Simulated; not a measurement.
# Cs2BiAgI6, r2SCAN: a self-consistent calculation at fixed positions

Program: an electronic-structure code (development build), plane waves with its own PAW datasets. The cell is a known structure type with other elements put in, then strained and with its atoms displaced. It was generated, and needn't be a real material.

## Input

Lengths are in Å, energies in eV and positions fractional. Keys for the starting density, mixing and convergence are left out.

```yaml
crystal:
  lattice:
    - [-0.087572, 5.713522, 6.04443]
    - [5.71139, -0.069529, 6.026387]
    - [5.567074, 5.551164, 0.074787]
  atoms:
    - { symbol: Cs, position: [0.267881, 0.250136, 0.237557] }
    - { symbol: Cs, position: [0.817104, 0.714502, 0.736139] }
    - { symbol: Bi, position: [0.993622, 0.999425, 0.017514] }
    - { symbol: Ag, position: [0.492749, 0.506125, 0.48965] }
    - { symbol: I, position: [0.766756, 0.231688, 0.243915] }
    - { symbol: I, position: [0.250429, 0.753284, 0.254088] }
    - { symbol: I, position: [0.220029, 0.787211, 0.766785] }
    - { symbol: I, position: [0.741614, 0.233926, 0.753297] }
    - { symbol: I, position: [0.265225, 0.224219, 0.745967] }
    - { symbol: I, position: [0.747733, 0.774875, 0.24145] }
kpoints:
  mp_grid: { grid: [3, 3, 3], shift: [0.0, 0.5, 0.5] }
magnetization:
  spin_polarized: false
scf:
  occupations: { method: cold, width: 0.2014 }
  lower_state_search: "off"
hamiltonian:
  pseudopotentials: { kind: paw }
  xc: r2scan
basis:
  ecutwfc: 500
```

## Result

- Free energy: -76562.3320 eV per cell, -7656.2332 eV per atom (its zero depends on the PAW datasets)
- Energy extrapolated to zero smearing: -76562.3320 eV per cell
- Valence electrons: 154
- k-points at the start of the run: 14
- Spin: not polarised

Electrons near each atom are the smooth valence density's integral over a sphere (radii in Å: Cs 1.40, Bi 1.40, Ag 1.40, I 1.40). The spheres may overlap, only waves up to 11 Å⁻¹ are summed, and the values aren't ionic charges.

| Atom | Electrons |
|---|---|
| Cs 1 | 6.67 |
| Cs 2 | 6.68 |
| Bi 3 | 13.00 |
| Ag 4 | 17.95 |
| I 5 | 15.26 |
| I 6 | 15.21 |
| I 7 | 15.25 |
| I 8 | 15.16 |
| I 9 | 15.15 |
| I 10 | 15.17 |

Long-wave Fourier components of the smooth valence density, as its integral over the cell times exp(-iG·r), in electrons:

| h k l | d, Å | Re | Im |
|---|---|---|---|
| 1 0 0 | 6.777 | -0.54 | -0.63 |
| 0 1 0 | 6.750 | 5.84 | 0.28 |
| 1 1 1 | 6.631 | -2.09 | -2.28 |
| 0 0 1 | 6.520 | -2.16 | -2.47 |
| 1 1 0 | 5.997 | 45.7 | 5.18 |
| 0 1 1 | 5.679 | 45.9 | 1.06 |
| 1 0 1 | 5.663 | 45.1 | 3.44 |
| 2 1 1 | 4.151 | 8.91 | -2.62 |
| 1 2 1 | 4.145 | 10.9 | 4.88 |
| 1 0 -1 | 4.103 | 9.30 | -0.62 |
| 1 -1 0 | 4.095 | 9.19 | -4.87 |
| 0 1 -1 | 4.085 | 9.53 | -1.47 |
| 1 1 2 | 3.930 | 9.16 | 2.99 |
| 2 1 0 | 3.599 | -7.38 | 0.60 |

This state isn't known to be the ground state.
